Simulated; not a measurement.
# O8Mg2Na4B2, r2SCAN: a self-consistent calculation at fixed positions

Program: an electronic-structure code (development build), plane waves with its own PAW datasets. The cell is a known structure type with other elements put in, at an estimated volume. It was generated, and needn't be a real material.

## Input

Lengths are in Å, energies in eV and positions fractional. Keys for the starting density, mixing and convergence are left out.

```yaml
crystal:
  lattice:
    - [6.747309, 0.0, 0.0]
    - [0.0, 5.274732, 0.0]
    - [0.002645, 0.0, 5.059279]
  atoms:
    - { symbol: O, position: [0.71678, 0.60026, 0.43548] }
    - { symbol: O, position: [0.21678, 0.39974, 0.93548] }
    - { symbol: O, position: [0.27791, 0.71452, 0.31204] }
    - { symbol: O, position: [0.77791, 0.28548, 0.81204] }
    - { symbol: Mg, position: [0.0, 0.18612, 0.0] }
    - { symbol: Mg, position: [0.5, 0.81388, 0.5] }
    - { symbol: O, position: [0.93827, 0.21182, 0.36245] }
    - { symbol: O, position: [0.43827, 0.78818, 0.86245] }
    - { symbol: O, position: [0.55832, 0.15553, 0.42645] }
    - { symbol: O, position: [0.05832, 0.84447, 0.92645] }
    - { symbol: Na, position: [0.49469, 0.18565, 0.98922] }
    - { symbol: Na, position: [0.99469, 0.81435, 0.48922] }
    - { symbol: Na, position: [0.7499, 0.6718, 0.98468] }
    - { symbol: Na, position: [0.2499, 0.3282, 0.48468] }
    - { symbol: B, position: [0.24768, 0.68748, 0.00561] }
    - { symbol: B, position: [0.74768, 0.31252, 0.50561] }
kpoints:
  mp_grid: { grid: [3, 4, 4], shift: [0.0, 0.0, 0.0] }
magnetization:
  spin_polarized: false
scf:
  occupations: { method: cold, width: 0.014 }
  lower_state_search: "off"
hamiltonian:
  pseudopotentials: { kind: paw }
  xc: r2scan
basis:
  ecutwfc: 500
```

## Result

- Free energy: -14680.0114 eV per cell, -917.5007 eV per atom (its zero depends on the PAW datasets)
- Energy extrapolated to zero smearing: -14680.0113 eV per cell
- Valence electrons: 110
- k-points at the start of the run: 21
- Spin: not polarised

Electrons near each atom are the smooth valence density's integral over a sphere (radii in Å: O 0.95, Mg 1.40, Na 1.40, B 1.15). The spheres may overlap, only waves up to 11 Å⁻¹ are summed, and the values aren't ionic charges.

| Atom | Electrons |
|---|---|
| O 1 | 5.76 |
| O 2 | 5.76 |
| O 3 | 5.78 |
| O 4 | 5.78 |
| Mg 5 | 10.51 |
| Mg 6 | 10.51 |
| O 7 | 5.76 |
| O 8 | 5.76 |
| O 9 | 5.76 |
| O 10 | 5.76 |
| Na 11 | 8.61 |
| Na 12 | 8.61 |
| Na 13 | 8.51 |
| Na 14 | 8.51 |
| B 15 | 3.93 |
| B 16 | 3.93 |

Long-wave Fourier components of the smooth valence density, as its integral over the cell times exp(-iG·r), in electrons:

| h k l | d, Å | Re | Im |
|---|---|---|---|
| 0 1 0 | 5.275 | 1.23 | 0.00 |
| 1 1 0 | 4.156 | 0.67 | -5.45 |
| 1 -1 0 | 4.156 | -0.67 | 5.45 |
| 1 0 1 | 4.049 | 4.01 | -1.99 |
| 1 0 -1 | 4.047 | 8.69 | 0.97 |
| 0 1 1 | 3.651 | 0.06 | -7.44 |
| 0 1 -1 | 3.651 | -0.06 | -7.44 |
| 2 0 0 | 3.374 | 8.55 | 0.56 |
| 1 1 1 | 3.212 | 2.94 | -2.61 |
| 1 -1 1 | 3.212 | 2.94 | -2.61 |
| 1 1 -1 | 3.211 | 0.64 | -1.18 |
| 1 -1 -1 | 3.211 | 0.64 | -1.18 |
| 2 1 0 | 2.842 | 31.1 | 0.80 |
| 2 -1 0 | 2.842 | 31.1 | 0.80 |

This state isn't known to be the ground state.
